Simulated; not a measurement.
# ErS2Tl, PBE: a self-consistent calculation at fixed positions

Program: an electronic-structure code (development build), plane waves with its own PAW datasets. The cell is strained, with displaced atoms. It was generated, and needn't be a real material.

## Input

Lengths are in Å, energies in eV and positions fractional. Keys for the starting density, mixing and convergence are left out.

```yaml
crystal:
  lattice:
    - [1.991071, 3.441243, -0.013936]
    - [-1.991744, 3.441631, 0.003349]
    - [-2.024212, 1.135776, 7.485207]
  atoms:
    - { symbol: Er, position: [0.010337, 0.032605, 0.993225] }
    - { symbol: S, position: [0.250124, 0.398423, 0.76937] }
    - { symbol: S, position: [0.752657, 0.571857, 0.214489] }
    - { symbol: Tl, position: [0.549071, 0.944646, 0.515227] }
kpoints:
  mp_grid: { grid: [5, 6, 3], shift: [0.5, 0.0, 0.5] }
magnetization:
  spin_polarized: false
scf:
  occupations: { method: fermi_dirac }
  lower_state_search: "off"
hamiltonian:
  pseudopotentials: { kind: paw }
  xc: pbe
basis:
  ecutwfc: 420
```

## Result

- Free energy: -25338.9805 eV per cell, -6334.7451 eV per atom (its zero depends on the PAW datasets)
- Energy extrapolated to zero smearing: -25338.6853 eV per cell
- Valence electrons: 47
- k-points at the start of the run: 46
- Spin: not polarised

Electrons near each atom are the smooth valence density's integral over a sphere (radii in Å: Er 1.40, S 1.32, Tl 1.40). The spheres may overlap, only waves up to 11 Å⁻¹ are summed, and the values aren't ionic charges.

| Atom | Electrons |
|---|---|
| Er 1 | 19.96 |
| S 2 | 5.36 |
| S 3 | 5.26 |
| Tl 4 | 11.19 |

Long-wave Fourier components of the smooth valence density, as its integral over the cell times exp(-iG·r), in electrons:

| h k l | d, Å | Re | Im |
|---|---|---|---|
| 0 0 1 | 7.478 | 10.5 | 2.01 |
| 0 0 2 | 3.739 | 17.8 | -0.89 |
| 0 1 1 | 3.411 | 10.2 | -4.15 |
| 1 1 0 | 3.403 | 3.78 | -4.78 |
| 1 0 0 | 3.402 | 8.18 | 1.32 |
| 1 0 -1 | 3.303 | 16.7 | -2.90 |
| 0 1 0 | 3.290 | 16.9 | -1.06 |
| 1 1 1 | 3.287 | 16.8 | -4.68 |
| 0 1 2 | 2.945 | 26.0 | 0.35 |
| 1 1 -1 | 2.937 | 24.1 | -3.35 |
| 1 0 1 | 2.925 | 25.5 | -2.72 |
| 1 0 -2 | 2.745 | 5.70 | -1.14 |
| 1 1 2 | 2.727 | 8.10 | -1.45 |
| 0 1 -1 | 2.726 | 4.65 | -6.13 |

This state isn't known to be the ground state.
